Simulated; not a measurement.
# V2Rb2Br6, r2SCAN: a self-consistent calculation at fixed positions

Program: an electronic-structure code (development build), plane waves with its own PAW datasets. The cell matches entry 1530069 of the Crystallography Open Database, at 1.017 times its volume per atom.

## Input

Lengths are in Å, energies in eV and positions fractional. Keys for the starting density, mixing and convergence are left out.

```yaml
crystal:
  lattice:
    - [7.450745, 0.0, 0.0]
    - [-3.725373, 6.452539, 0.0]
    - [0.0, 0.0, 6.316237]
  atoms:
    - { symbol: V, position: [0.0, 0.0, 0.0] }
    - { symbol: V, position: [0.0, 0.0, 0.5] }
    - { symbol: Rb, position: [0.3333, 0.6667, 0.75] }
    - { symbol: Rb, position: [0.6666, 0.3333, 0.25] }
    - { symbol: Br, position: [0.1666, 0.3332, 0.25] }
    - { symbol: Br, position: [0.8334, 0.1666, 0.75] }
    - { symbol: Br, position: [0.6668, 0.8334, 0.25] }
    - { symbol: Br, position: [0.8334, 0.6668, 0.75] }
    - { symbol: Br, position: [0.1666, 0.8334, 0.25] }
    - { symbol: Br, position: [0.3332, 0.1666, 0.75] }
kpoints:
  mp_grid: { grid: [3, 3, 3], shift: [0.0, 0.0, 0.5] }
magnetization:
  spin_polarized: false
scf:
  occupations: { method: fermi_dirac, width: 0.0665 }
  lower_state_search: "off"
hamiltonian:
  pseudopotentials: { kind: paw }
  xc: r2scan
total_charge: -1
basis:
  ecutwfc: 500
```

## Result

- Free energy: -29152.3819 eV per cell, -2915.2382 eV per atom (its zero depends on the PAW datasets)
- Energy extrapolated to zero smearing: -29152.2249 eV per cell
- Valence electrons: 87
- k-points at the start of the run: 8
- Spin: not polarised

Electrons near each atom are the smooth valence density's integral over a sphere (radii in Å: V 1.40, Rb 1.40, Br 1.40). The spheres may overlap, only waves up to 11 Å⁻¹ are summed, and the values aren't ionic charges.

| Atom | Electrons |
|---|---|
| V 1 | 11.96 |
| V 2 | 11.96 |
| Rb 3 | 7.45 |
| Rb 4 | 7.45 |
| Br 5 | 6.18 |
| Br 6 | 6.18 |
| Br 7 | 6.18 |
| Br 8 | 6.18 |
| Br 9 | 6.18 |
| Br 10 | 6.18 |

Long-wave Fourier components of the smooth valence density, as its integral over the cell times exp(-iG·r), in electrons:

| h k l | d, Å | Re | Im |
|---|---|---|---|
| 0 1 0 | 6.452 | 21.8 | 0.00 |
| 1 -1 0 | 6.452 | 21.8 | 0.00 |
| 1 0 0 | 6.452 | 21.8 | 0.00 |
| 0 1 1 | 4.514 | -2.10 | 0.00 |
| 0 1 -1 | 4.514 | 2.10 | 0.00 |
| 1 0 1 | 4.514 | 2.10 | 0.00 |
| 1 0 -1 | 4.514 | -2.10 | 0.00 |
| 1 -1 1 | 4.514 | -2.10 | 0.00 |
| 1 -1 -1 | 4.514 | 2.10 | 0.00 |
| 1 1 0 | 3.725 | 21.4 | 0.00 |
| 1 -2 0 | 3.725 | 21.4 | 0.00 |
| 2 -1 0 | 3.725 | 21.4 | 0.01 |
| 0 2 0 | 3.226 | 3.28 | 0.00 |
| 2 -2 0 | 3.226 | 3.29 | 0.00 |

This state isn't known to be the ground state.
